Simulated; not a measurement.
# Be2K2I8Pb, r2SCAN: a self-consistent calculation at fixed positions

Program: an electronic-structure code (development build), plane waves with its own PAW datasets. The cell is a known structure type with other elements put in, then strained and with its atoms displaced. It was generated, and needn't be a real material.

## Input

Lengths are in Å, energies in eV and positions fractional. Keys for the starting density, mixing and convergence are left out.

```yaml
crystal:
  lattice:
    - [7.099626, 0.240326, 0.061886]
    - [-3.341684, 6.088346, 0.039259]
    - [-3.402914, 2.05088, 8.961487]
  atoms:
    - { symbol: Be, position: [0.409955, 0.590049, 0.223899] }
    - { symbol: Be, position: [0.594544, 0.416512, 0.776327] }
    - { symbol: K, position: [0.213546, 0.802031, 0.61703] }
    - { symbol: K, position: [0.78558, 0.210027, 0.384987] }
    - { symbol: I, position: [0.330849, 0.67588, 0.992075] }
    - { symbol: I, position: [0.669709, 0.33387, 0.00704] }
    - { symbol: Pb, position: [0.002397, 0.001877, 0.000141] }
    - { symbol: I, position: [0.282602, 0.727131, 0.290513] }
    - { symbol: I, position: [0.278432, 0.264521, 0.291297] }
    - { symbol: I, position: [0.735278, 0.716693, 0.292285] }
    - { symbol: I, position: [0.718551, 0.276535, 0.706265] }
    - { symbol: I, position: [0.257889, 0.278083, 0.705323] }
    - { symbol: I, position: [0.726651, 0.737199, 0.709039] }
kpoints:
  mp_grid: { grid: [3, 3, 2], shift: [0.0, 0.5, 0.5] }
magnetization:
  spin_polarized: false
scf:
  occupations: { method: fermi_dirac, width: 0.0144 }
  lower_state_search: "off"
hamiltonian:
  pseudopotentials: { kind: paw }
  xc: r2scan
basis:
  ecutwfc: 500
```

## Result

- Free energy: -75419.6722 eV per cell, -5801.5132 eV per atom (its zero depends on the PAW datasets)
- Energy extrapolated to zero smearing: -75419.6722 eV per cell
- Valence electrons: 172
- k-points at the start of the run: 9
- Spin: not polarised

Electrons near each atom are the smooth valence density's integral over a sphere (radii in Å: Be 1.31, K 1.40, I 1.40, Pb 1.40). The spheres may overlap, only waves up to 11 Å⁻¹ are summed, and the values aren't ionic charges.

| Atom | Electrons |
|---|---|
| Be 1 | 4.11 |
| Be 2 | 4.01 |
| K 3 | 7.82 |
| K 4 | 7.82 |
| I 5 | 15.31 |
| I 6 | 15.31 |
| Pb 7 | 11.69 |
| I 8 | 15.40 |
| I 9 | 15.37 |
| I 10 | 15.33 |
| I 11 | 15.39 |
| I 12 | 15.30 |
| I 13 | 15.39 |

Long-wave Fourier components of the smooth valence density, as its integral over the cell times exp(-iG·r), in electrons:

| h k l | d, Å | Re | Im |
|---|---|---|---|
| 0 0 1 | 8.966 | 7.90 | 0.02 |
| 1 0 0 | 6.205 | -14.8 | -0.05 |
| 0 1 0 | 6.010 | -13.6 | 0.16 |
| 1 -1 -1 | 5.835 | -13.2 | -0.13 |
| 1 0 -1 | 5.677 | 15.6 | -1.42 |
| 0 1 1 | 5.675 | 15.2 | 1.63 |
| 1 -1 0 | 5.472 | 14.3 | -1.35 |
| 1 0 1 | 4.673 | -19.1 | 0.85 |
| 0 1 -1 | 4.508 | -19.1 | 0.33 |
| 0 0 2 | 4.483 | -32.7 | -0.64 |
| 1 -1 -2 | 4.462 | -20.4 | 0.08 |
| 0 1 2 | 4.107 | 6.07 | -0.91 |
| 1 0 -2 | 4.051 | 7.26 | 0.56 |
| 1 -1 1 | 4.006 | 5.60 | 0.16 |

This state isn't known to be the ground state.
